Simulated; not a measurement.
# Se12Cr6Cu6, r2SCAN: a self-consistent calculation at fixed positions

Program: an electronic-structure code (development build), plane waves with its own PAW datasets. The cell is a slab in vacuum. It was generated, and needn't be a real material.

## Input

Lengths are in Å, energies in eV and positions fractional. Keys for the starting density, mixing and convergence are left out.

```yaml
crystal:
  lattice:
    - [3.655833, 0.0, 0.0]
    - [-1.733074, 6.495735, 0.0]
    - [0.0, 0.0, 34.29205727]
  atoms:
    - { symbol: Se, position: [0.834381, 0.200796, 0.24787081] }
    - { symbol: Se, position: [0.303495, 0.111536, 0.33774012] }
    - { symbol: Se, position: [0.709365, 0.019779, 0.42979428] }
    - { symbol: Se, position: [0.150202, 0.938267, 0.52299694] }
    - { symbol: Se, position: [0.602132, 0.868683, 0.61064325] }
    - { symbol: Se, position: [0.024145, 0.781948, 0.70315681] }
    - { symbol: Cr, position: [0.199332, 0.94607, 0.27240012] }
    - { symbol: Cr, position: [0.646031, 0.872332, 0.36160627] }
    - { symbol: Cr, position: [0.075546, 0.80255, 0.45704033] }
    - { symbol: Cr, position: [0.55418, 0.715834, 0.54797268] }
    - { symbol: Cr, position: [0.984276, 0.611368, 0.63503749] }
    - { symbol: Cr, position: [0.388668, 0.537334, 0.72864537] }
    - { symbol: Cu, position: [0.019115, 0.544789, 0.25905525] }
    - { symbol: Cu, position: [0.445438, 0.456358, 0.35219916] }
    - { symbol: Cu, position: [0.887849, 0.365749, 0.44285373] }
    - { symbol: Cu, position: [0.300392, 0.276407, 0.53034742] }
    - { symbol: Cu, position: [0.788039, 0.20104, 0.6260066] }
    - { symbol: Cu, position: [0.194684, 0.12221, 0.71532417] }
    - { symbol: Se, position: [0.587225, 0.717868, 0.29707747] }
    - { symbol: Se, position: [0.003453, 0.618726, 0.3876977] }
    - { symbol: Se, position: [0.449681, 0.545838, 0.47842019] }
    - { symbol: Se, position: [0.933021, 0.466816, 0.56989971] }
    - { symbol: Se, position: [0.360288, 0.377678, 0.65778488] }
    - { symbol: Se, position: [0.778953, 0.310788, 0.75212919] }
kpoints:
  mp_grid: { grid: [5, 3, 1], shift: [0.0, 0.0, 0.0] }
magnetization:
  spin_polarized: false
scf:
  occupations: { method: fermi_dirac }
  lower_state_search: "off"
hamiltonian:
  pseudopotentials: { kind: paw }
  xc: r2scan
efield:
  axis: 3
  dipole_correction: true
  amplitude: -0.294
basis:
  ecutwfc: 500
```

## Result

- Free energy: -125820.3989 eV per cell, -5242.5166 eV per atom (its zero depends on the PAW datasets)
- Energy extrapolated to zero smearing: -125819.8380 eV per cell
- Valence electrons: 390
- k-points at the start of the run: 8
- Spin: not polarised

Electrons near each atom are the smooth valence density's integral over a sphere (radii in Å: Se 1.40, Cr 1.40, Cu 1.40). The spheres may overlap, only waves up to 11 Å⁻¹ are summed, and the values aren't ionic charges.

| Atom | Electrons |
|---|---|
| Se 1 | 15.05 |
| Se 2 | 15.20 |
| Se 3 | 15.24 |
| Se 4 | 15.33 |
| Se 5 | 15.26 |
| Se 6 | 15.19 |
| Cr 7 | 13.22 |
| Cr 8 | 13.36 |
| Cr 9 | 13.33 |
| Cr 10 | 13.41 |
| Cr 11 | 13.38 |
| Cr 12 | 13.17 |
| Cu 13 | 18.51 |
| Cu 14 | 18.67 |
| Cu 15 | 18.60 |
| Cu 16 | 18.62 |
| Cu 17 | 18.74 |
| Cu 18 | 18.58 |
| Se 19 | 15.31 |
| Se 20 | 15.25 |
| Se 21 | 15.26 |
| Se 22 | 15.26 |
| Se 23 | 15.28 |
| Se 24 | 15.12 |

Long-wave Fourier components of the smooth valence density, as the integral over the cell of the density times exp(-iG·r), in electrons:

| h k l | d, Å | Re | Im |
|---|---|---|---|
| 0 0 1 | 34.292 | -226 | -5.11 |
| 0 0 2 | 17.146 | -32.5 | -2.32 |
| 0 0 3 | 11.431 | 70.0 | 6.90 |
| 0 0 4 | 8.573 | 33.7 | 1.64 |
| 0 0 5 | 6.858 | -37.3 | -5.04 |
| 0 1 0 | 6.496 | -31.9 | -4.56 |
| 0 1 1 | 6.382 | 43.7 | -14.4 |
| 0 1 -1 | 6.382 | -6.62 | -1.07 |
| 0 1 2 | 6.074 | -16.9 | 16.8 |
| 0 1 -2 | 6.074 | 16.4 | 11.5 |
| 0 0 6 | 5.715 | -34.2 | -3.71 |
| 0 1 3 | 5.647 | -7.84 | 8.90 |
| 0 1 -3 | 5.647 | 7.74 | 2.62 |
| 0 1 4 | 5.177 | 10.0 | -12.9 |

This state isn't known to be the ground state. Spin polarisation was switched off, and a magnetic state may lie much lower.
